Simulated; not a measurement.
# YbPt, a composed functional: a self-consistent calculation at fixed positions

Program: an electronic-structure code (development build), plane waves with its own PAW datasets. The cell is a known structure type with other elements put in, at an estimated volume. It was generated, and needn't be a real material.

## Input

Lengths are in Å, energies in eV and positions fractional. Keys for the starting density, mixing and convergence are left out.

```yaml
crystal:
  lattice:
    - [3.43427485, 0.0, 0.0]
    - [0.0, 3.43427485, 0.0]
    - [0.0, 0.0, 3.43427485]
  atoms:
    - { symbol: Yb, position: [0.5, 0.5, 0.5], spin: 1.0 }
    - { symbol: Pt, position: [0.0, 0.0, 0.0], spin: 0.0 }
kpoints:
  mp_grid: { grid: [3, 3, 3], shift: [0, 0, 0] }
magnetization:
  spin_polarized: true
scf:
  occupations: { method: fermi_dirac }
hamiltonian:
  pseudopotentials: { kind: paw }
  xc:
    exchange: pbe
    correlation: pbe
    exx: { coeff: 0.288, omega: 0.241 }
basis:
  ecutwfc: 420
```

## Result

The hybrid ran on the mesh above. Its free energy and density were then corrected to a 5×5×5 mesh, by adding the change that a PBE run showed between the two meshes.

- Free energy: -26321.3571 eV per cell, -13160.6786 eV per atom (its zero depends on the PAW datasets)
- Valence electrons: 42
- k-points at the start of the run: 4
- Spin: collinear, with every site's spin moment under 0.01 μB

Electrons near each atom are the smooth valence density's integral over a sphere (radii in Å: Yb 1.40, Pt 1.40). The spheres may overlap, only waves up to 11 Å⁻¹ are summed, and the values aren't ionic charges.

| Atom | Electrons |
|---|---|
| Yb 1 | 22.24 |
| Pt 2 | 17.03 |

Long-wave Fourier components of the smooth valence density, as the integral over the cell of the density times exp(-iG·r), in electrons:

| h k l | d, Å | Re | Im |
|---|---|---|---|
| 0 0 1 | 3.434 | -5.53 | 0.00 |
| 0 1 0 | 3.434 | -5.53 | 0.00 |
| 1 0 0 | 3.434 | -5.53 | 0.00 |
| 0 1 1 | 2.428 | 22.9 | 0.00 |
| 0 1 -1 | 2.428 | 22.9 | 0.00 |
| 1 0 1 | 2.428 | 22.9 | 0.00 |
| 1 0 -1 | 2.428 | 22.9 | 0.00 |
| 1 1 0 | 2.428 | 22.9 | 0.00 |
| 1 -1 0 | 2.428 | 22.9 | 0.00 |
| 1 1 1 | 1.983 | -5.69 | 0.00 |
| 1 1 -1 | 1.983 | -5.69 | 0.00 |
| 1 -1 1 | 1.983 | -5.69 | 0.00 |
| 1 -1 -1 | 1.983 | -5.69 | 0.00 |
| 0 0 2 | 1.717 | 14.6 | 0.00 |

This state isn't known to be the ground state.
